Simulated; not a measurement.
# Ba2VO6Re, r2SCAN: a self-consistent calculation at fixed positions

Program: an electronic-structure code (development build), plane waves with its own PAW datasets. The cell is a known structure type with other elements put in, then strained and with its atoms displaced. It was generated, and needn't be a real material.

## Input

Lengths are in Å, energies in eV and positions fractional. Keys for the starting density, mixing and convergence are left out.

```yaml
crystal:
  lattice:
    - [-0.000525, 3.998563, 4.008033]
    - [3.983233, 0.006783, 4.000725]
    - [3.986013, 3.994035, 0.004003]
  atoms:
    - { symbol: Ba, position: [0.219772, 0.254196, 0.261268] }
    - { symbol: Ba, position: [0.775628, 0.755239, 0.74923] }
    - { symbol: V, position: [0.50573, 0.495332, 0.481429] }
    - { symbol: O, position: [0.738562, 0.238354, 0.263602] }
    - { symbol: O, position: [0.26031, 0.736548, 0.241635] }
    - { symbol: O, position: [0.231146, 0.779341, 0.752092] }
    - { symbol: O, position: [0.722998, 0.241486, 0.755757] }
    - { symbol: O, position: [0.273852, 0.246139, 0.732299] }
    - { symbol: O, position: [0.751014, 0.759684, 0.229971] }
    - { symbol: Re, position: [0.988799, 0.995269, 0.995041] }
kpoints:
  mp_grid: { grid: [4, 4, 4], shift: [0.0, 0.0, 0.5] }
magnetization:
  spin_polarized: false
scf:
  occupations: { method: cold, width: 0.1495 }
  lower_state_search: "off"
hamiltonian:
  pseudopotentials: { kind: paw }
  xc: r2scan
basis:
  ecutwfc: 500
```

## Result

- Free energy: -29147.8714 eV per cell, -2914.7871 eV per atom (its zero depends on the PAW datasets)
- Energy extrapolated to zero smearing: -29147.8618 eV per cell
- Valence electrons: 84
- k-points at the start of the run: 32
- Spin: not polarised

Electrons near each atom are the smooth valence density's integral over a sphere (radii in Å: Ba 1.40, V 1.40, O 0.95, Re 1.40). The spheres may overlap, only waves up to 11 Å⁻¹ are summed, and the values aren't ionic charges.

| Atom | Electrons |
|---|---|
| Ba 1 | 7.44 |
| Ba 2 | 7.46 |
| V 3 | 13.01 |
| O 4 | 5.77 |
| O 5 | 5.75 |
| O 6 | 5.82 |
| O 7 | 5.76 |
| O 8 | 5.73 |
| O 9 | 5.80 |
| Re 10 | 14.38 |

Long-wave Fourier components of the smooth valence density, as its integral over the cell times exp(-iG·r), in electrons:

| h k l | d, Å | Re | Im |
|---|---|---|---|
| 1 0 0 | 4.616 | 1.14 | 1.18 |
| 1 1 1 | 4.615 | -1.18 | 0.24 |
| 0 0 1 | 4.609 | 0.59 | -0.78 |
| 0 1 0 | 4.605 | 2.52 | -0.12 |
| 1 1 0 | 4.002 | 19.7 | 3.78 |
| 1 0 1 | 3.993 | 19.7 | 2.28 |
| 0 1 1 | 3.985 | 19.8 | 5.62 |
| 2 1 1 | 2.831 | 12.7 | 1.61 |
| 1 0 -1 | 2.825 | 12.8 | 0.19 |
| 0 1 -1 | 2.823 | 12.7 | -0.06 |
| 1 2 1 | 2.823 | 12.6 | 4.12 |
| 1 1 2 | 2.821 | 12.5 | 3.07 |
| 1 -1 0 | 2.820 | 12.9 | -1.63 |
| 2 1 0 | 2.414 | -3.58 | 0.88 |

This state isn't known to be the ground state.
